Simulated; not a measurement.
# ZrAs, r2SCAN: a self-consistent calculation at fixed positions

Program: an electronic-structure code (development build), plane waves with its own PAW datasets. The cell is a known structure type with other elements put in, at an estimated volume. It was generated, and needn't be a real material.

## Input

Lengths are in Å, energies in eV and positions fractional. Keys for the starting density, mixing and convergence are left out.

```yaml
crystal:
  lattice:
    - [0.0, 2.726292, 2.726292]
    - [2.726292, 0.0, 2.726292]
    - [2.726292, 2.726292, 0.0]
  atoms:
    - { symbol: Zr, position: [0.0, 0.0, 0.0] }
    - { symbol: As, position: [0.5, 0.5, 0.5] }
kpoints:
  mp_grid: { grid: [6, 6, 6], shift: [0.0, 0.0, 0.0] }
magnetization:
  spin_polarized: false
scf:
  occupations: { method: fermi_dirac, width: 0.0165 }
  lower_state_search: "off"
hamiltonian:
  pseudopotentials: { kind: paw }
  xc: r2scan
basis:
  ecutwfc: 500
```

## Result

- Free energy: -9062.1393 eV per cell, -4531.0696 eV per atom (its zero depends on the PAW datasets)
- Energy extrapolated to zero smearing: -9062.1372 eV per cell
- Valence electrons: 27
- k-points at the start of the run: 16
- Spin: not polarised

Electrons near each atom are the smooth valence density's integral over a sphere (radii in Å: Zr 1.40, As 1.40). The spheres may overlap, only waves up to 11 Å⁻¹ are summed, and the values aren't ionic charges.

| Atom | Electrons |
|---|---|
| Zr 1 | 10.00 |
| As 2 | 14.50 |

Long-wave Fourier components of the smooth valence density, as the integral over the cell of the density times exp(-iG·r), in electrons:

| h k l | d, Å | Re | Im |
|---|---|---|---|
| 0 0 1 | 3.148 | -4.26 | 0.00 |
| 0 1 0 | 3.148 | -4.26 | 0.00 |
| 1 0 0 | 3.148 | -4.26 | 0.00 |
| 1 1 1 | 3.148 | -4.26 | 0.00 |
| 0 1 1 | 2.726 | 14.6 | 0.00 |
| 1 0 1 | 2.726 | 14.6 | 0.00 |
| 1 1 0 | 2.726 | 14.6 | 0.00 |
| 1 2 1 | 1.928 | 9.77 | 0.00 |
| 2 1 1 | 1.928 | 9.77 | 0.00 |
| 0 1 -1 | 1.928 | 9.77 | 0.00 |
| 1 0 -1 | 1.928 | 9.77 | 0.00 |
| 1 1 2 | 1.928 | 9.77 | 0.00 |
| 1 -1 0 | 1.928 | 9.77 | 0.00 |
| 0 1 2 | 1.644 | -3.69 | 0.00 |

This state isn't known to be the ground state.
